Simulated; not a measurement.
# Cd4Ru4O4Zr2, PBE: a self-consistent calculation at fixed positions

Program: an electronic-structure code (development build), plane waves with its own PAW datasets. The cell is a stack of two films. It was generated, and needn't be a real material.

## Input

Lengths are in Å, energies in eV and positions fractional. Keys for the starting density, mixing and convergence are left out.

```yaml
crystal:
  lattice:
    - [3.289998, 0.002379, -0.025461]
    - [0.002781, 3.77568, 0.023393]
    - [-0.137605, 0.108129, 17.681695]
  atoms:
    - { symbol: Cd, position: [0.512916, 0.609028, 0.043576] }
    - { symbol: Cd, position: [0.521867, 0.639363, 0.208169] }
    - { symbol: Cd, position: [0.542402, 0.627057, 0.375501] }
    - { symbol: Cd, position: [0.516225, 0.627658, 0.541121] }
    - { symbol: Ru, position: [0.007266, 0.110559, 0.122832] }
    - { symbol: Ru, position: [0.001942, 0.129812, 0.289124] }
    - { symbol: Ru, position: [0.990056, 0.130522, 0.459816] }
    - { symbol: Ru, position: [0.021943, 0.131699, 0.63344] }
    - { symbol: O, position: [0.874377, 0.0927, 0.964332] }
    - { symbol: O, position: [0.84155, 0.057578, 0.824104] }
    - { symbol: O, position: [0.318506, 0.576673, 0.71257] }
    - { symbol: O, position: [0.348493, 0.583865, 0.858396] }
    - { symbol: Zr, position: [0.350041, 0.118231, 0.908744] }
    - { symbol: Zr, position: [0.867118, 0.606402, 0.770364] }
kpoints:
  mp_grid: { grid: [6, 5, 1], shift: [0.5, 0.5, 0.5] }
magnetization:
  spin_polarized: false
scf:
  occupations: { method: fermi_dirac }
  lower_state_search: "off"
hamiltonian:
  pseudopotentials: { kind: paw }
  xc: pbe
basis:
  ecutwfc: 420
```

## Result

- Free energy: -67170.0682 eV per cell, -4797.8620 eV per atom (its zero depends on the PAW datasets)
- Energy extrapolated to zero smearing: -67169.8014 eV per cell
- Valence electrons: 192
- k-points at the start of the run: 15
- Spin: not polarised

Electrons near each atom are the smooth valence density's integral over a sphere (radii in Å: Cd 1.40, Ru 1.40, O 0.95, Zr 1.40). The spheres may overlap, only waves up to 11 Å⁻¹ are summed, and the values aren't ionic charges.

| Atom | Electrons |
|---|---|
| Cd 1 | 18.83 |
| Cd 2 | 18.88 |
| Cd 3 | 18.86 |
| Cd 4 | 18.81 |
| Ru 5 | 14.85 |
| Ru 6 | 14.82 |
| Ru 7 | 14.82 |
| Ru 8 | 14.73 |
| O 9 | 5.84 |
| O 10 | 5.84 |
| O 11 | 5.82 |
| O 12 | 5.84 |
| Zr 13 | 10.90 |
| Zr 14 | 10.87 |

Long-wave Fourier components of the smooth valence density, as its integral over the cell times exp(-iG·r), in electrons:

| h k l | d, Å | Re | Im |
|---|---|---|---|
| 0 0 1 | 17.679 | -5.15 | -16.8 |
| 0 0 2 | 8.839 | 4.47 | -2.58 |
| 0 0 3 | 5.893 | -7.27 | -0.66 |
| 0 0 4 | 4.420 | -1.83 | -8.81 |
| 0 1 0 | 3.776 | -10.9 | 10.7 |
| 0 1 1 | 3.701 | 9.82 | 0.69 |
| 0 1 -1 | 3.683 | -2.18 | -3.76 |
| 0 0 5 | 3.536 | 4.75 | -4.53 |
| 0 1 2 | 3.488 | 3.94 | 1.51 |
| 0 1 -2 | 3.457 | -0.42 | -5.15 |
| 1 0 0 | 3.290 | -13.0 | 5.77 |
| 1 0 -1 | 3.243 | -11.4 | -15.1 |
| 1 0 1 | 3.225 | 0.79 | 9.80 |
| 0 1 3 | 3.197 | 8.64 | 7.79 |

This state isn't known to be the ground state.
